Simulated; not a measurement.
# Lu4Ba3Cl9, PBE: a self-consistent calculation at fixed positions

Program: an electronic-structure code (development build), plane waves with its own PAW datasets. The cell is a known structure type with other elements put in, then strained and with its atoms displaced. It was generated, and needn't be a real material.

## Input

Lengths are in Å, energies in eV and positions fractional. Keys for the starting density, mixing and convergence are left out.

```yaml
crystal:
  lattice:
    - [3.452971, 6.066019, -0.004884]
    - [-3.494787, 6.090161, 0.006101]
    - [-0.001093, -4.051099, 9.545173]
  atoms:
    - { symbol: Lu, position: [0.436908, 0.432292, 0.304955] }
    - { symbol: Ba, position: [0.996846, 0.000189, 0.008977] }
    - { symbol: Lu, position: [0.876772, 0.867723, 0.613722] }
    - { symbol: Ba, position: [0.183968, 0.174862, 0.523976] }
    - { symbol: Lu, position: [0.740234, 0.733297, 0.206595] }
    - { symbol: Lu, position: [0.319106, 0.321966, 0.956012] }
    - { symbol: Ba, position: [0.591097, 0.588455, 0.760117] }
    - { symbol: Cl, position: [0.14798, 0.028054, 0.770085] }
    - { symbol: Cl, position: [0.585104, 0.139244, 0.765394] }
    - { symbol: Cl, position: [0.041617, 0.591645, 0.766461] }
    - { symbol: Cl, position: [0.118965, 0.586616, 0.418133] }
    - { symbol: Cl, position: [0.703161, 0.11473, 0.417049] }
    - { symbol: Cl, position: [0.585286, 0.716844, 0.409935] }
    - { symbol: Cl, position: [0.040907, 0.484199, 0.104129] }
    - { symbol: Cl, position: [0.578182, 0.042041, 0.109113] }
    - { symbol: Cl, position: [0.478762, 0.577339, 0.108636] }
kpoints:
  mp_grid: { grid: [3, 3, 2], shift: [0.0, 0.5, 0.5] }
magnetization:
  spin_polarized: false
scf:
  occupations: { method: fermi_dirac }
  lower_state_search: "off"
hamiltonian:
  pseudopotentials: { kind: paw }
  xc: pbe
basis:
  ecutwfc: 420
```

## Result

- Free energy: -86512.2961 eV per cell, -5407.0185 eV per atom (its zero depends on the PAW datasets)
- Energy extrapolated to zero smearing: -86512.0814 eV per cell
- Valence electrons: 193
- k-points at the start of the run: 9
- Spin: not polarised

Electrons near each atom are the smooth valence density's integral over a sphere (radii in Å: Lu 1.40, Ba 1.40, Cl 1.28). The spheres may overlap, only waves up to 11 Å⁻¹ are summed, and the values aren't ionic charges.

| Atom | Electrons |
|---|---|
| Lu 1 | 23.17 |
| Ba 2 | 7.42 |
| Lu 3 | 23.15 |
| Ba 4 | 7.40 |
| Lu 5 | 23.41 |
| Lu 6 | 23.24 |
| Ba 7 | 7.40 |
| Cl 8 | 6.34 |
| Cl 9 | 6.34 |
| Cl 10 | 6.35 |
| Cl 11 | 6.37 |
| Cl 12 | 6.36 |
| Cl 13 | 6.36 |
| Cl 14 | 6.49 |
| Cl 15 | 6.48 |
| Cl 16 | 6.46 |

Long-wave Fourier components of the smooth valence density, as its integral over the cell times exp(-iG·r), in electrons:

| h k l | d, Å | Re | Im |
|---|---|---|---|
| 0 0 1 | 9.546 | 4.50 | -16.5 |
| 1 1 -1 | 5.945 | -14.1 | -9.24 |
| 0 1 0 | 5.923 | -15.4 | 9.89 |
| 1 0 0 | 5.883 | -14.8 | 8.26 |
| 1 1 0 | 5.595 | -23.4 | 52.7 |
| 0 1 -1 | 5.567 | -22.6 | -50.4 |
| 1 0 -1 | 5.550 | -23.4 | -50.2 |
| 0 0 2 | 4.773 | -11.7 | -7.25 |
| 1 1 -2 | 4.633 | -2.36 | -8.97 |
| 0 1 1 | 4.627 | -3.18 | 10.3 |
| 1 0 1 | 4.599 | -0.61 | 10.9 |
| 1 1 1 | 4.169 | -17.0 | 0.80 |
| 0 1 -2 | 4.153 | -18.4 | -1.20 |
| 1 0 -2 | 4.153 | -17.3 | 0.36 |

This state isn't known to be the ground state.
